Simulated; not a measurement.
# O3C6Hg6, a composed functional: a self-consistent calculation at fixed positions

Program: an electronic-structure code (development build), plane waves with its own PAW datasets. The cell is a known structure type with other elements put in, at an estimated volume. It was generated, and needn't be a real material.

## Input

Lengths are in Å, energies in eV and positions fractional. Keys for the starting density, mixing and convergence are left out.

```yaml
crystal:
  lattice:
    - [8.566839, 0.0, 0.0]
    - [-4.283415, 7.419099, 0.0]
    - [0.0, 0.0, 3.782035]
  atoms:
    - { symbol: O, position: [0.5, 0.5, 0.5] }
    - { symbol: O, position: [0.0, 0.5, 0.5] }
    - { symbol: O, position: [0.5, 0.0, 0.5] }
    - { symbol: C, position: [0.9108, 0.8216, 0.0] }
    - { symbol: C, position: [0.0892, 0.9108, 0.0] }
    - { symbol: C, position: [0.1784, 0.0892, 0.0] }
    - { symbol: C, position: [0.0892, 0.1784, 0.0] }
    - { symbol: C, position: [0.9108, 0.0892, 0.0] }
    - { symbol: C, position: [0.8216, 0.9108, 0.0] }
    - { symbol: Hg, position: [0.79572, 0.59144, 0.0] }
    - { symbol: Hg, position: [0.20428, 0.79572, 0.0] }
    - { symbol: Hg, position: [0.40856, 0.20428, 0.0] }
    - { symbol: Hg, position: [0.20428, 0.40856, 0.0] }
    - { symbol: Hg, position: [0.79572, 0.20428, 0.0] }
    - { symbol: Hg, position: [0.59144, 0.79572, 0.0] }
kpoints:
  mp_grid: { grid: [3, 3, 5], shift: [0.0, 0.0, 0.5] }
magnetization:
  spin_polarized: false
scf:
  occupations: { method: fermi_dirac }
  lower_state_search: "off"
hamiltonian:
  pseudopotentials: { kind: paw }
  xc: { exchange: { b88: 0.9, slater: 0.1 }, correlation: pbe }
basis:
  ecutwfc: 420
```

## Result

- Free energy: -86045.0474 eV per cell, -5736.3365 eV per atom (its zero depends on the PAW datasets)
- Energy extrapolated to zero smearing: -86044.9449 eV per cell
- Valence electrons: 162
- k-points at the start of the run: 9
- Spin: not polarised

Electrons near each atom are the smooth valence density's integral over a sphere (radii in Å: O 0.95, C 1.06, Hg 1.40). The spheres may overlap, only waves up to 11 Å⁻¹ are summed, and the values aren't ionic charges.

| Atom | Electrons |
|---|---|
| O 1 | 5.30 |
| O 2 | 5.30 |
| O 3 | 5.30 |
| C 4 | 5.37 |
| C 5 | 5.37 |
| C 6 | 5.37 |
| C 7 | 5.37 |
| C 8 | 5.37 |
| C 9 | 5.37 |
| Hg 10 | 19.03 |
| Hg 11 | 19.03 |
| Hg 12 | 19.03 |
| Hg 13 | 19.03 |
| Hg 14 | 19.03 |
| Hg 15 | 19.03 |

Long-wave Fourier components of the smooth valence density, as its integral over the cell times exp(-iG·r), in electrons:

| h k l | d, Å | Re | Im |
|---|---|---|---|
| 0 1 0 | 7.419 | -0.27 | 0.00 |
| 1 0 0 | 7.419 | -0.27 | 0.00 |
| 1 -1 0 | 7.419 | -0.27 | 0.00 |
| 1 1 0 | 4.283 | -16.9 | 0.00 |
| 1 -2 0 | 4.283 | -16.9 | 0.00 |
| 2 -1 0 | 4.283 | -16.9 | 0.00 |
| 0 0 1 | 3.782 | 89.2 | 0.00 |
| 0 2 0 | 3.709 | -20.2 | 0.00 |
| 2 0 0 | 3.709 | -20.2 | 0.00 |
| 2 -2 0 | 3.709 | -20.2 | 0.00 |
| 0 1 1 | 3.369 | 8.70 | 0.00 |
| 0 1 -1 | 3.369 | 8.70 | 0.00 |
| 1 0 1 | 3.369 | 8.70 | 0.00 |
| 1 0 -1 | 3.369 | 8.70 | 0.00 |

This state isn't known to be the ground state.
